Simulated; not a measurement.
# LuSn3, PBE: a self-consistent calculation at fixed positions

Program: an electronic-structure code (development build), plane waves with its own PAW datasets. The cell is a known structure type with other elements put in, then strained and with its atoms displaced. It was generated, and needn't be a real material.

## Input

Lengths are in Å, energies in eV and positions fractional. Keys for the starting density, mixing and convergence are left out.

```yaml
crystal:
  lattice:
    - [4.557439, 0.009531, 0.005799]
    - [0.009531, 4.563698, -0.001572]
    - [0.005799, -0.001572, 4.563894]
  atoms:
    - { symbol: Lu, position: [0.038575, 0.075516, 0.996178] }
    - { symbol: Sn, position: [0.992672, 0.497696, 0.453761] }
    - { symbol: Sn, position: [0.442895, 0.031086, 0.483425] }
    - { symbol: Sn, position: [0.55153, 0.537922, 0.998699] }
kpoints:
  mp_grid: { grid: [4, 4, 4], shift: [0.0, 0.0, 0.0] }
magnetization:
  spin_polarized: false
scf:
  occupations: { method: fermi_dirac }
  lower_state_search: "off"
hamiltonian:
  pseudopotentials: { kind: paw }
  xc: pbe
basis:
  ecutwfc: 420
```

## Result

- Free energy: -32805.4556 eV per cell, -8201.3639 eV per atom (its zero depends on the PAW datasets)
- Energy extrapolated to zero smearing: -32805.4233 eV per cell
- Valence electrons: 67
- k-points at the start of the run: 36
- Spin: not polarised

Electrons near each atom are the smooth valence density's integral over a sphere (radii in Å: Lu 1.40, Sn 1.40). The spheres may overlap, only waves up to 11 Å⁻¹ are summed, and the values aren't ionic charges.

| Atom | Electrons |
|---|---|
| Lu 1 | 22.98 |
| Sn 2 | 12.36 |
| Sn 3 | 12.33 |
| Sn 4 | 12.31 |

Long-wave Fourier components of the smooth valence density, as the integral over the cell of the density times exp(-iG·r), in electrons:

| h k l | d, Å | Re | Im |
|---|---|---|---|
| 0 0 1 | 4.564 | 10.5 | -3.61 |
| 0 1 0 | 4.564 | 7.78 | -9.21 |
| 1 0 0 | 4.557 | 10.6 | -4.87 |
| 1 1 0 | 3.232 | 3.53 | -18.4 |
| 1 0 1 | 3.229 | 8.72 | -0.23 |
| 0 1 -1 | 3.228 | 7.32 | -6.24 |
| 0 1 1 | 3.226 | 7.21 | -2.47 |
| 1 0 -1 | 3.221 | 8.97 | 2.40 |
| 1 -1 0 | 3.218 | 9.92 | -1.45 |
| 1 1 1 | 2.639 | 32.0 | -9.51 |
| 1 1 -1 | 2.636 | 31.9 | -15.8 |
| 1 -1 1 | 2.633 | 34.9 | 10.1 |
| 1 -1 -1 | 2.627 | 35.9 | 3.89 |
| 0 0 2 | 2.282 | 31.3 | 5.40 |

This state isn't known to be the ground state.
